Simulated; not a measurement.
# Ge4Gd4Ti4, a composed functional: a self-consistent calculation at fixed positions

Program: an electronic-structure code (development build), plane waves with its own PAW datasets. The cell is a slab in vacuum. It was generated, and needn't be a real material.

## Input

Lengths are in Å, energies in eV and positions fractional. Keys for the starting density, mixing and convergence are left out.

```yaml
crystal:
  lattice:
    - [4.210014, 0.0, 0.0]
    - [-1.86285, -10.209905, 0.0]
    - [0.0, 0.0, 22.31127431]
  atoms:
    - { symbol: Ge, position: [0.818573, 0.640864, 0.42339066] }
    - { symbol: Ge, position: [0.701487, 0.373111, 0.56111812] }
    - { symbol: Ge, position: [0.096236, 0.192942, 0.38097331] }
    - { symbol: Ge, position: [0.967159, 0.929441, 0.52945748] }
    - { symbol: Gd, position: [0.565559, 0.132389, 0.47759295] }
    - { symbol: Gd, position: [0.454253, 0.865911, 0.61902669] }
    - { symbol: Gd, position: [0.224458, 0.443759, 0.46999607] }
    - { symbol: Gd, position: [0.109467, 0.180734, 0.61756358] }
    - { symbol: Ti, position: [0.958008, 0.915194, 0.40330478] }
    - { symbol: Ti, position: [0.846152, 0.656006, 0.54490262] }
    - { symbol: Ti, position: [0.410095, 0.787596, 0.4748292] }
    - { symbol: Ti, position: [0.261224, 0.52242, 0.61797665] }
kpoints:
  mp_grid: { grid: [4, 2, 1], shift: [0.5, 0.5, 0.0] }
magnetization:
  spin_polarized: false
scf:
  occupations: { method: gaussian, width: 0.1611 }
  lower_state_search: "off"
hamiltonian:
  pseudopotentials: { kind: paw }
  xc:
    exchange: { pbe: { weight: 1.0, kappa: 1.161, mu: 0.2259 } }
    correlation: lda
efield:
  axis: 3
  dipole_correction: true
basis:
  ecutwfc: 420
```

## Result

- Free energy: -65115.5270 eV per cell, -5426.2939 eV per atom (its zero depends on the PAW datasets)
- Energy extrapolated to zero smearing: -65115.3288 eV per cell
- Valence electrons: 176
- k-points at the start of the run: 4
- Spin: not polarised

Electrons near each atom are the smooth valence density's integral over a sphere (radii in Å: Ge 1.40, Gd 1.40, Ti 1.40). The spheres may overlap, only waves up to 11 Å⁻¹ are summed, and the values aren't ionic charges.

| Atom | Electrons |
|---|---|
| Ge 1 | 12.95 |
| Ge 2 | 13.05 |
| Ge 3 | 12.70 |
| Ge 4 | 13.13 |
| Gd 5 | 15.87 |
| Gd 6 | 15.87 |
| Gd 7 | 15.86 |
| Gd 8 | 15.85 |
| Ti 9 | 10.56 |
| Ti 10 | 10.74 |
| Ti 11 | 10.75 |
| Ti 12 | 10.57 |

Long-wave Fourier components of the smooth valence density, as its integral over the cell times exp(-iG·r), in electrons:

| h k l | d, Å | Re | Im |
|---|---|---|---|
| 0 0 1 | 22.311 | -152 | 12.7 |
| 0 0 2 | 11.156 | 92.2 | -16.0 |
| 0 1 0 | 10.210 | 7.65 | 0.74 |
| 0 1 1 | 9.284 | -5.64 | -4.51 |
| 0 1 -1 | 9.284 | -3.44 | -0.39 |
| 0 1 2 | 7.532 | -2.22 | 9.52 |
| 0 1 -2 | 7.532 | -2.68 | 2.74 |
| 0 0 3 | 7.437 | -26.4 | 7.47 |
| 0 1 3 | 6.011 | 10.8 | -11.9 |
| 0 1 -3 | 6.011 | 5.46 | -5.21 |
| 0 0 4 | 5.578 | -17.9 | 7.18 |
| 0 2 0 | 5.105 | -3.77 | 0.94 |
| 0 2 1 | 4.976 | -8.34 | 1.32 |
| 0 2 -1 | 4.976 | 11.4 | -5.40 |

This state isn't known to be the ground state.
